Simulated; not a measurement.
# PrB2, a composed functional: a self-consistent calculation at fixed positions

Program: an electronic-structure code (development build), plane waves with its own PAW datasets. The cell is a known structure type with other elements put in, at an estimated volume. It was generated, and needn't be a real material.

## Input

Lengths are in Å, energies in eV and positions fractional. Keys for the starting density, mixing and convergence are left out.

```yaml
crystal:
  lattice:
    - [0.0, 2.896291, 2.896291]
    - [2.896291, 0.0, 2.896291]
    - [2.896291, 2.896291, 0.0]
  atoms:
    - { symbol: Pr, position: [0.0, 0.0, 0.0] }
    - { symbol: B, position: [0.25, 0.25, 0.25] }
    - { symbol: B, position: [0.75, 0.75, 0.75] }
kpoints:
  mp_grid: { grid: [3, 3, 3], shift: [0, 0, 0] }
magnetization:
  spin_polarized: false
scf:
  occupations: { method: fermi_dirac }
hamiltonian:
  pseudopotentials: { kind: paw }
  xc:
    exchange: pbe
    correlation: pbe
    exx: { coeff: 0.18, omega: 0.26 }
basis:
  ecutwfc: 420
```

## Result

The hybrid ran on the mesh above. Its free energy and density were then corrected to a 5×5×5 mesh, by adding the change that a PBE run showed between the two meshes.

- Free energy: -7243.8335 eV per cell, -2414.6112 eV per atom (its zero depends on the PAW datasets)
- Valence electrons: 19
- k-points at the start of the run: 4
- Spin: not polarised

Electrons near each atom are the smooth valence density's integral over a sphere (radii in Å: Pr 1.40, B 1.15). The spheres may overlap, only waves up to 11 Å⁻¹ are summed, and the values aren't ionic charges.

| Atom | Electrons |
|---|---|
| Pr 1 | 10.71 |
| B 2 | 2.49 |
| B 3 | 2.49 |

Long-wave Fourier components of the smooth valence density, as its integral over the cell times exp(-iG·r), in electrons:

| h k l | d, Å | Re | Im |
|---|---|---|---|
| 0 0 1 | 3.344 | 6.38 | 0.00 |
| 0 1 0 | 3.344 | 6.38 | 0.00 |
| 1 0 0 | 3.344 | 6.38 | 0.00 |
| 1 1 1 | 3.344 | 6.38 | 0.00 |
| 0 1 1 | 2.896 | 2.77 | 0.00 |
| 1 0 1 | 2.896 | 2.77 | 0.00 |
| 1 1 0 | 2.896 | 2.77 | 0.00 |
| 0 1 -1 | 2.048 | 3.41 | 0.00 |
| 1 0 -1 | 2.048 | 3.41 | 0.00 |
| 1 1 2 | 2.048 | 3.41 | 0.00 |
| 1 2 1 | 2.048 | 3.41 | 0.00 |
| 1 -1 0 | 2.048 | 3.41 | 0.00 |
| 2 1 1 | 2.048 | 3.41 | 0.00 |
| 0 1 2 | 1.746 | 1.31 | 0.00 |

This state isn't known to be the ground state.
